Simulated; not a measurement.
# Sr2Se2Br2, r2SCAN: a self-consistent calculation at fixed positions

Program: an electronic-structure code (development build), plane waves with its own PAW datasets. The cell is a known structure type with other elements put in, at an estimated volume, with no exact symmetry. It was generated, and needn't be a real material.

## Input

Lengths are in Å, energies in eV and positions fractional. Keys for the starting density, mixing and convergence are left out.

```yaml
crystal:
  lattice:
    - [4.4253423, 0.06904634, 0.06309104]
    - [0.06904634, 4.42685086, -0.03555025]
    - [0.10639522, -0.0599506, 7.70992625]
  atoms:
    - { symbol: Sr, position: [0.242022, 0.274845, 0.172309] }
    - { symbol: Sr, position: [0.759794, 0.675821, 0.841355] }
    - { symbol: Se, position: [0.753182, 0.241915, 0.031001] }
    - { symbol: Se, position: [0.301166, 0.759296, 0.01219] }
    - { symbol: Br, position: [0.203858, 0.139524, 0.647318] }
    - { symbol: Br, position: [0.793022, 0.802223, 0.332593] }
kpoints:
  mp_grid: { grid: [4, 4, 3], shift: [0.0, 0.0, 0.0] }
magnetization:
  spin_polarized: false
scf:
  occupations: { method: fermi_dirac, width: 0.0488 }
  lower_state_search: "off"
hamiltonian:
  pseudopotentials: { kind: paw }
  xc: r2scan
basis:
  ecutwfc: 500
```

## Result

- Free energy: -23654.7416 eV per cell, -3942.4569 eV per atom (its zero depends on the PAW datasets)
- Energy extrapolated to zero smearing: -23654.7174 eV per cell
- Valence electrons: 66
- k-points at the start of the run: 26
- Spin: not polarised

Electrons near each atom are the smooth valence density's integral over a sphere (radii in Å: Sr 1.40, Se 1.40, Br 1.40). The spheres may overlap, only waves up to 11 Å⁻¹ are summed, and the values aren't ionic charges.

| Atom | Electrons |
|---|---|
| Sr 1 | 8.58 |
| Sr 2 | 8.45 |
| Se 3 | 15.48 |
| Se 4 | 15.45 |
| Br 5 | 6.06 |
| Br 6 | 6.08 |

Long-wave Fourier components of the smooth valence density, as its integral over the cell times exp(-iG·r), in electrons:

| h k l | d, Å | Re | Im |
|---|---|---|---|
| 0 0 1 | 7.707 | 31.6 | -4.85 |
| 0 1 0 | 4.425 | 1.98 | 0.17 |
| 1 0 0 | 4.422 | -0.53 | 0.62 |
| 1 0 1 | 3.884 | -6.75 | 1.56 |
| 0 1 -1 | 3.865 | 2.26 | 0.90 |
| 0 0 2 | 3.853 | 15.0 | -6.61 |
| 0 1 1 | 3.810 | -8.00 | -0.35 |
| 1 0 -1 | 3.789 | -2.53 | 0.96 |
| 1 1 0 | 3.179 | 8.04 | -6.16 |
| 1 -1 0 | 3.080 | -7.35 | 1.25 |
| 1 1 1 | 2.947 | 23.2 | -5.47 |
| 1 0 2 | 2.947 | -14.5 | 0.30 |
| 0 1 -2 | 2.930 | 15.5 | 3.29 |
| 1 1 -1 | 2.929 | 13.4 | -2.22 |

This state isn't known to be the ground state.
